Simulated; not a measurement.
# Hg2Gd2Cs2Se6, PBE: a self-consistent calculation at fixed positions

Program: an electronic-structure code (development build), plane waves with its own PAW datasets. The cell matches entry 4313803 of the Crystallography Open Database, at 1.003 times its volume per atom.

## Input

Lengths are in Å, energies in eV and positions fractional. Keys for the starting density, mixing and convergence are left out.

```yaml
crystal:
  lattice:
    - [4.242028, 0.0, 0.0]
    - [2.121014, -7.872475, 0.0]
    - [0.0, 0.0, -11.021465]
  atoms:
    - { symbol: Hg, position: [0.45395, 0.0921, 0.75] }
    - { symbol: Hg, position: [0.54605, 0.9079, 0.25] }
    - { symbol: Gd, position: [0.0, 0.0, 0.0] }
    - { symbol: Gd, position: [0.0, 0.0, 0.5] }
    - { symbol: Cs, position: [0.74346, 0.51308, 0.75] }
    - { symbol: Cs, position: [0.25654, 0.48692, 0.25] }
    - { symbol: Se, position: [0.37717, 0.24566, 0.95604] }
    - { symbol: Se, position: [0.62283, 0.75434, 0.45604] }
    - { symbol: Se, position: [0.62283, 0.75434, 0.04396] }
    - { symbol: Se, position: [0.37717, 0.24566, 0.54396] }
    - { symbol: Se, position: [0.06076, 0.87848, 0.75] }
    - { symbol: Se, position: [0.93924, 0.12152, 0.25] }
kpoints:
  mp_grid: { grid: [5, 3, 2], shift: [0.5, 0.0, 0.0] }
magnetization:
  spin_polarized: false
scf:
  occupations: { method: fermi_dirac }
  lower_state_search: "off"
hamiltonian:
  pseudopotentials: { kind: paw }
  xc: pbe
basis:
  ecutwfc: 420
```

## Result

- Free energy: -90447.5556 eV per cell, -7537.2963 eV per atom (its zero depends on the PAW datasets)
- Energy extrapolated to zero smearing: -90446.7091 eV per cell
- Valence electrons: 190
- k-points at the start of the run: 16
- Spin: not polarised

Electrons near each atom are the smooth valence density's integral over a sphere (radii in Å: Hg 1.40, Gd 1.40, Cs 1.40, Se 1.40). The spheres may overlap, only waves up to 11 Å⁻¹ are summed, and the values aren't ionic charges.

| Atom | Electrons |
|---|---|
| Hg 1 | 18.71 |
| Hg 2 | 18.71 |
| Gd 3 | 15.80 |
| Gd 4 | 15.80 |
| Cs 5 | 6.72 |
| Cs 6 | 6.72 |
| Se 7 | 15.05 |
| Se 8 | 15.05 |
| Se 9 | 15.05 |
| Se 10 | 15.05 |
| Se 11 | 15.08 |
| Se 12 | 15.08 |

Long-wave Fourier components of the smooth valence density, as its integral over the cell times exp(-iG·r), in electrons:

| h k l | d, Å | Re | Im |
|---|---|---|---|
| 0 1 0 | 7.872 | 72.1 | 0.00 |
| 0 1 1 | 6.406 | 14.1 | 0.00 |
| 0 1 -1 | 6.406 | -14.1 | 0.00 |
| 0 0 2 | 5.511 | 3.07 | 0.00 |
| 0 1 2 | 4.515 | -6.87 | 0.00 |
| 0 1 -2 | 4.515 | -6.87 | 0.00 |
| 1 0 0 | 4.096 | -16.7 | 0.00 |
| 1 1 0 | 4.096 | -16.7 | 0.00 |
| 0 2 0 | 3.936 | -3.06 | 0.00 |
| 1 0 1 | 3.839 | 18.4 | 0.00 |
| 1 0 -1 | 3.839 | -18.4 | 0.00 |
| 1 1 1 | 3.839 | -18.4 | 0.00 |
| 1 1 -1 | 3.839 | 18.4 | 0.00 |
| 0 2 1 | 3.707 | 3.90 | 0.00 |

This state isn't known to be the ground state.
